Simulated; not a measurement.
# F6CrHg, r2SCAN +U: a self-consistent calculation at fixed positions

Program: an electronic-structure code (development build), plane waves with its own PAW datasets. The cell is strained, with displaced atoms. It was generated, and needn't be a real material.

## Input

Lengths are in Å, energies in eV and positions fractional. Keys for the starting density, mixing and convergence are left out.

```yaml
crystal:
  lattice:
    - [5.11627, 0.062413, -0.025684]
    - [-2.504084, 4.557151, 0.083897]
    - [-0.05985, -2.982821, 4.861041]
  atoms:
    - { symbol: F, position: [0.266999, 0.869325, 0.812858] }
    - { symbol: F, position: [0.924678, 0.19629, 0.784881] }
    - { symbol: F, position: [0.619562, 0.562431, 0.822373] }
    - { symbol: F, position: [0.760958, 0.120533, 0.200855] }
    - { symbol: F, position: [0.070287, 0.813505, 0.190485] }
    - { symbol: F, position: [0.401738, 0.473022, 0.218521] }
    - { symbol: Cr, position: [0.035854, 0.032179, 0.009744] }
    - { symbol: Hg, position: [0.485948, 0.949026, 0.479324] }
kpoints:
  mp_grid: { grid: [4, 5, 4], shift: [0.0, 0.0, 0.5] }
magnetization:
  spin_polarized: true
scf:
  occupations: { method: methfessel_paxton, width: 0.0395 }
hamiltonian:
  pseudopotentials: { kind: paw }
  xc: r2scan
  hubbard:
    projectors: all-electron-ortho-atomic
    sites: [{ species: Cr, l: d, u_eff: 1.19 }]
basis:
  ecutwfc: 500
```

## Result

- Free energy: -22067.4913 eV per cell, -2758.4364 eV per atom (its zero depends on the PAW datasets)
- Energy extrapolated to zero smearing: -22067.4913 eV per cell
- Valence electrons: 76
- k-points at the start of the run: 40
- Spin: collinear
- Total spin moment of the cell: about 2.0 μB

Electrons near each atom are the smooth valence density's integral over a sphere (radii in Å: F 0.96, Cr 1.40, Hg 1.40). The spheres may overlap, only waves up to 11 Å⁻¹ are summed, and the values aren't ionic charges. The spin moments are the program's own, from other spheres that don't overlap.

| Atom | Electrons | Spin moment, μB |
|---|---|---|
| F 1 | 6.68 | -0.05 |
| F 2 | 6.69 | 0.00 |
| F 3 | 6.63 | -0.09 |
| F 4 | 6.69 | -0.04 |
| F 5 | 6.71 | 0.01 |
| F 6 | 6.73 | -0.03 |
| Cr 7 | 13.82 | 1.84 |
| Hg 8 | 18.37 | -0.03 |

Eigenvalues of the Hubbard occupation matrices (spin up; spin down):

- Cr 7 3d: 0.31 0.34 0.41 0.96 0.96; 0.11 0.12 0.15 0.25 0.27

Long-wave Fourier components of the smooth valence density, as its integral over the cell times exp(-iG·r), in electrons:

| h k l | d, Å | Re | Im |
|---|---|---|---|
| 0 0 1 | 4.906 | 7.53 | -3.14 |
| 0 1 -1 | 4.340 | -3.55 | -2.44 |
| 1 0 0 | 4.323 | -3.52 | -2.85 |
| 1 -1 0 | 4.263 | -2.78 | 4.81 |
| 0 1 0 | 3.948 | 25.5 | 4.01 |
| 1 0 -1 | 3.837 | 25.8 | -1.95 |
| 1 -1 1 | 3.751 | 25.4 | -5.20 |
| 1 -1 -1 | 2.863 | 19.6 | -3.65 |
| 1 0 1 | 2.861 | 19.4 | 0.42 |
| 0 1 -2 | 2.827 | 20.9 | 2.98 |
| 1 1 -1 | 2.653 | 3.76 | 0.87 |
| 1 -2 1 | 2.597 | 4.85 | -3.81 |
| 2 -1 0 | 2.558 | 2.30 | -2.37 |
| 0 1 1 | 2.513 | -1.66 | -4.94 |

This state isn't known to be the ground state.
